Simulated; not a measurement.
# NdHg2, PBE +U with spin-orbit coupling: a self-consistent calculation at fixed positions

Program: an electronic-structure code (development build), plane waves with its own PAW datasets. The cell is a known structure type with other elements put in, then strained and with its atoms displaced. It was generated, and needn't be a real material.

## Input

Lengths are in Å, energies in eV and positions fractional. Keys for the starting density, mixing and convergence are left out.

```yaml
crystal:
  lattice:
    - [5.085904, -0.006565, -0.011353]
    - [-2.548638, 4.288699, 0.019855]
    - [-0.008463, 0.012205, 3.678285]
  atoms:
    - { symbol: Nd, position: [0.001583, 0.013614, 0.996914] }
    - { symbol: Hg, position: [0.320613, 0.662246, 0.583559] }
    - { symbol: Hg, position: [0.642039, 0.337776, 0.522182] }
kpoints:
  mp_grid: { grid: [4, 4, 5], shift: [0.5, 0.5, 0.5] }
magnetization:
  noncollinear: true
  spin_orbit: true
scf:
  occupations: { method: fermi_dirac }
hamiltonian:
  pseudopotentials: { kind: paw_fr }
  xc: pbe
  hubbard:
    projectors: all-electron-ortho-atomic
    sites: [{ species: Nd, l: f, u_eff: 5.1 }]
basis:
  ecutwfc: 420
```

## Result

- Free energy: -35044.6621 eV per cell, -11681.5540 eV per atom (its zero depends on the PAW datasets)
- Energy extrapolated to zero smearing: -35044.6046 eV per cell
- Valence electrons: 54
- k-points at the start of the run: 40
- Spin: spinor wavefunctions, with every site's spin moment under 0.01 μB

Electrons near each atom are the smooth valence density's integral over a sphere (radii in Å: Nd 1.40, Hg 1.40). The spheres may overlap, only waves up to 11 Å⁻¹ are summed, and the values aren't ionic charges.

| Atom | Electrons |
|---|---|
| Nd 1 | 11.54 |
| Hg 2 | 18.66 |
| Hg 3 | 18.65 |

Eigenvalues of the Hubbard occupation matrices (spin and orbital together):

- Nd 1 4f: 0.00 0.00 0.00 0.00 0.00 0.00 0.00 0.00 0.00 0.00 0.80 0.80 0.98 0.98

Long-wave Fourier components of the smooth valence density, as its integral over the cell times exp(-iG·r), in electrons:

| h k l | d, Å | Re | Im |
|---|---|---|---|
| 1 -1 0 | 4.379 | -4.54 | -0.93 |
| 1 0 0 | 4.369 | -7.32 | -2.08 |
| 0 1 0 | 4.285 | -7.20 | -0.80 |
| 0 0 1 | 3.678 | -18.6 | 9.45 |
| 1 -1 -1 | 2.826 | 19.1 | 6.58 |
| 1 0 -1 | 2.814 | 13.7 | 3.50 |
| 1 0 1 | 2.813 | 21.9 | -3.37 |
| 1 -1 1 | 2.806 | 12.1 | -0.72 |
| 0 1 1 | 2.800 | 13.8 | -3.07 |
| 0 1 -1 | 2.782 | 20.9 | 4.53 |
| 2 -1 0 | 2.543 | 25.8 | 5.25 |
| 1 -2 0 | 2.494 | 25.5 | 3.23 |
| 1 1 0 | 2.488 | 25.6 | 1.94 |
| 2 -2 0 | 2.189 | -6.43 | -1.88 |

A later search on this cell and these settings reached a lower state, so the state above isn't the ground state. An open f shell has many self-consistent states, and a run often ends in a higher one.
